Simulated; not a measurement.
# Sb2HoMn3, PBE +U: a self-consistent calculation at fixed positions

Program: an electronic-structure code (development build), plane waves with its own PAW datasets. The cell is a stack of two films. It was generated, and needn't be a real material.

## Input

Lengths are in Å, energies in eV and positions fractional. Keys for the starting density, mixing and convergence are left out.

```yaml
crystal:
  lattice:
    - [3.006336, -0.040368, 0.005037]
    - [-1.316563, 2.714283, -0.002172]
    - [0.025469, -0.000149, 15.33503]
  atoms:
    - { symbol: Sb, position: [0.908344, 0.459887, 0.299823], spin: 0.0 }
    - { symbol: Sb, position: [0.369441, 0.963135, 0.107976], spin: 0.0 }
    - { symbol: Ho, position: [0.37927, 0.439227, 0.504206], spin: 4.0 }
    - { symbol: Mn, position: [0.275747, 0.271143, 0.67461], spin: 4.5 }
    - { symbol: Mn, position: [0.79905, 0.798908, 0.8012], spin: 4.5 }
    - { symbol: Mn, position: [0.306161, 0.367991, 0.909874], spin: 4.5 }
kpoints:
  mp_grid: { grid: [7, 7, 2], shift: [0.0, 0.0, 0.5] }
magnetization:
  spin_polarized: true
scf:
  occupations: { method: gaussian, width: 0.0792 }
hamiltonian:
  pseudopotentials: { kind: paw }
  xc: pbe
  hubbard:
    projectors: all-electron-ortho-atomic
    sites:
      - { species: Ho, l: f, u_eff: 3.46 }
      - { species: Mn, l: d, u_eff: 4.97 }
basis:
  ecutwfc: 420
```

## Result

- Free energy: -35974.3787 eV per cell, -5995.7298 eV per atom (its zero depends on the PAW datasets)
- Energy extrapolated to zero smearing: -35974.3727 eV per cell
- Valence electrons: 96
- k-points at the start of the run: 49
- Spin: collinear
- Total spin moment of the cell: about 1.1 μB

Electrons near each atom are the smooth valence density's integral over a sphere (radii in Å: Sb 1.40, Ho 1.40, Mn 1.40). The spheres may overlap, only waves up to 11 Å⁻¹ are summed, and the values aren't ionic charges. The spin moments are the program's own, from other spheres that don't overlap.

| Atom | Electrons | Spin moment, μB |
|---|---|---|
| Sb 1 | 13.11 | -0.01 |
| Sb 2 | 13.09 | -0.05 |
| Ho 3 | 19.11 | -4.04 |
| Mn 4 | 14.11 | 4.19 |
| Mn 5 | 14.64 | -3.15 |
| Mn 6 | 14.21 | 4.02 |

Long-wave Fourier components of the smooth valence density, as its integral over the cell times exp(-iG·r), in electrons:

| h k l | d, Å | Re | Im |
|---|---|---|---|
| 0 0 1 | 15.335 | -3.29 | 12.5 |
| 0 0 2 | 7.668 | -2.32 | 3.39 |
| 0 0 3 | 5.112 | -12.7 | 1.21 |
| 0 0 4 | 3.834 | 1.29 | -7.37 |
| 0 0 5 | 3.067 | -37.9 | -0.74 |
| 0 1 0 | 2.696 | -16.2 | -12.0 |
| 1 0 0 | 2.687 | -9.54 | -19.1 |
| 0 1 1 | 2.656 | 18.6 | 8.26 |
| 0 1 -1 | 2.656 | 13.0 | 7.47 |
| 1 0 1 | 2.648 | 6.51 | -1.36 |
| 1 0 -1 | 2.646 | -3.72 | 5.69 |
| 1 -1 0 | 2.563 | 24.6 | 0.85 |
| 0 0 6 | 2.556 | 12.7 | 14.9 |
| 0 1 2 | 2.544 | -11.4 | -21.1 |

This state isn't known to be the ground state. An open f shell has many self-consistent states, and a run often ends in a higher one.
